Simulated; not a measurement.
# GdInPd2, r2SCAN: a self-consistent calculation at fixed positions

Program: an electronic-structure code (development build), plane waves with its own PAW datasets. The cell is disordered. It was generated, and needn't be a real material.

## Input

Lengths are in Å, energies in eV and positions fractional. Keys for the starting density, mixing and convergence are left out.

```yaml
crystal:
  lattice:
    - [4.135801, -0.255658, 0.178902]
    - [0.355655, 4.660671, 0.192859]
    - [-0.333896, 0.198878, 4.130976]
  atoms:
    - { symbol: Gd, position: [0.836383, 0.720665, 0.744408] }
    - { symbol: In, position: [0.355198, 0.606395, 0.231549] }
    - { symbol: Pd, position: [0.245502, 0.222623, 0.692825] }
    - { symbol: Pd, position: [0.609728, 0.105189, 0.199564] }
kpoints:
  mp_grid: { grid: [4, 4, 4], shift: [0.5, 0.0, 0.0] }
magnetization:
  spin_polarized: false
scf:
  occupations: { method: fermi_dirac, width: 0.0469 }
  lower_state_search: standard
hamiltonian:
  pseudopotentials: { kind: paw }
  xc: r2scan
basis:
  ecutwfc: 500
```

## Result

- Free energy: -28922.4484 eV per cell, -7230.6121 eV per atom (its zero depends on the PAW datasets)
- Energy extrapolated to zero smearing: -28922.4258 eV per cell
- Valence electrons: 67
- k-points at the start of the run: 32
- Spin: not polarised

Electrons near each atom are the smooth valence density's integral over a sphere (radii in Å: Gd 1.40, In 1.40, Pd 1.40). The spheres may overlap, only waves up to 11 Å⁻¹ are summed, and the values aren't ionic charges.

| Atom | Electrons |
|---|---|
| Gd 1 | 15.99 |
| In 2 | 11.82 |
| Pd 3 | 17.40 |
| Pd 4 | 17.47 |

Long-wave Fourier components of the smooth valence density, as its integral over the cell times exp(-iG·r), in electrons:

| h k l | d, Å | Re | Im |
|---|---|---|---|
| 0 1 0 | 4.661 | 3.86 | -3.93 |
| 1 0 0 | 4.143 | -9.65 | -1.44 |
| 0 0 1 | 4.131 | 0.08 | 3.44 |
| 0 1 1 | 3.228 | -0.15 | -1.01 |
| 1 1 0 | 3.127 | -17.1 | 15.1 |
| 1 -1 0 | 3.067 | 7.85 | -0.71 |
| 1 0 -1 | 2.989 | -6.69 | -13.5 |
| 0 1 -1 | 2.971 | 3.26 | 5.01 |
| 1 0 1 | 2.866 | -0.56 | 23.4 |
| 1 -1 -1 | 2.570 | -21.1 | -24.3 |
| 1 1 1 | 2.523 | 13.1 | -17.8 |
| 1 1 -1 | 2.465 | -5.44 | 24.7 |
| 1 -1 1 | 2.367 | 6.54 | 25.1 |
| 0 2 0 | 2.331 | -12.6 | -20.4 |

This state isn't known to be the ground state.
